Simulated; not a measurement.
# LaSi2Co2, PBE: a self-consistent calculation at fixed positions

Program: an electronic-structure code (development build), plane waves with its own PAW datasets. The cell is a slab in vacuum. It was generated, and needn't be a real material.

## Input

Lengths are in Å, energies in eV and positions fractional. Keys for the starting density, mixing and convergence are left out.

```yaml
crystal:
  lattice:
    - [5.670559, 0.0, 0.0]
    - [-1.189302, -3.627048, 0.0]
    - [0.0, 0.0, 19.93297207]
  atoms:
    - { symbol: La, position: [0.050084, 0.030779, 0.42642913] }
    - { symbol: Si, position: [0.378729, 0.718412, 0.49512683] }
    - { symbol: Si, position: [0.979928, 0.532478, 0.55184918] }
    - { symbol: Co, position: [0.75347, 0.879408, 0.57357087], spin: 3.0 }
    - { symbol: Co, position: [0.620972, 0.269097, 0.47604052], spin: 3.0 }
kpoints:
  mp_grid: { grid: [4, 5, 1], shift: [0.5, 0.5, 0.0] }
magnetization:
  spin_polarized: true
scf:
  occupations: { method: fermi_dirac }
hamiltonian:
  pseudopotentials: { kind: paw }
  xc: pbe
efield:
  axis: 3
  dipole_correction: true
basis:
  ecutwfc: 420
```

## Result

- Free energy: -17771.7495 eV per cell, -3554.3499 eV per atom (its zero depends on the PAW datasets)
- Energy extrapolated to zero smearing: -17771.6367 eV per cell
- Valence electrons: 53
- k-points at the start of the run: 10
- Spin: collinear
- Total spin moment of the cell: about 2.1 μB

Electrons near each atom are the smooth valence density's integral over a sphere (radii in Å: La 1.40, Si 1.40, Co 1.39). The spheres may overlap, only waves up to 11 Å⁻¹ are summed, and the values aren't ionic charges. The spin moments are the program's own, from other spheres that don't overlap.

| Atom | Electrons | Spin moment, μB |
|---|---|---|
| La 1 | 8.26 | 0.00 |
| Si 2 | 3.58 | -0.01 |
| Si 3 | 3.50 | -0.02 |
| Co 4 | 16.45 | 1.21 |
| Co 5 | 16.65 | 0.70 |

Long-wave Fourier components of the smooth valence density, as its integral over the cell times exp(-iG·r), in electrons:

| h k l | d, Å | Re | Im |
|---|---|---|---|
| 0 0 1 | 19.933 | -49.0 | 1.40 |
| 0 0 2 | 9.966 | 38.2 | -2.36 |
| 0 0 3 | 6.644 | -23.8 | 2.34 |
| 1 0 0 | 5.388 | -2.88 | 22.0 |
| 1 0 1 | 5.202 | -2.54 | -20.7 |
| 1 0 -1 | 5.202 | 10.0 | -20.1 |
| 0 0 4 | 4.983 | 9.72 | -0.88 |
| 1 0 2 | 4.740 | 4.79 | 16.1 |
| 1 0 -2 | 4.740 | -16.6 | 16.0 |
| 1 0 3 | 4.185 | -3.56 | -8.95 |
| 1 0 -3 | 4.185 | 20.5 | -10.9 |
| 0 0 5 | 3.987 | 1.33 | -2.11 |
| 1 0 4 | 3.659 | -0.45 | 0.73 |
| 1 0 -4 | 3.659 | -20.3 | 6.20 |

This state isn't known to be the ground state.
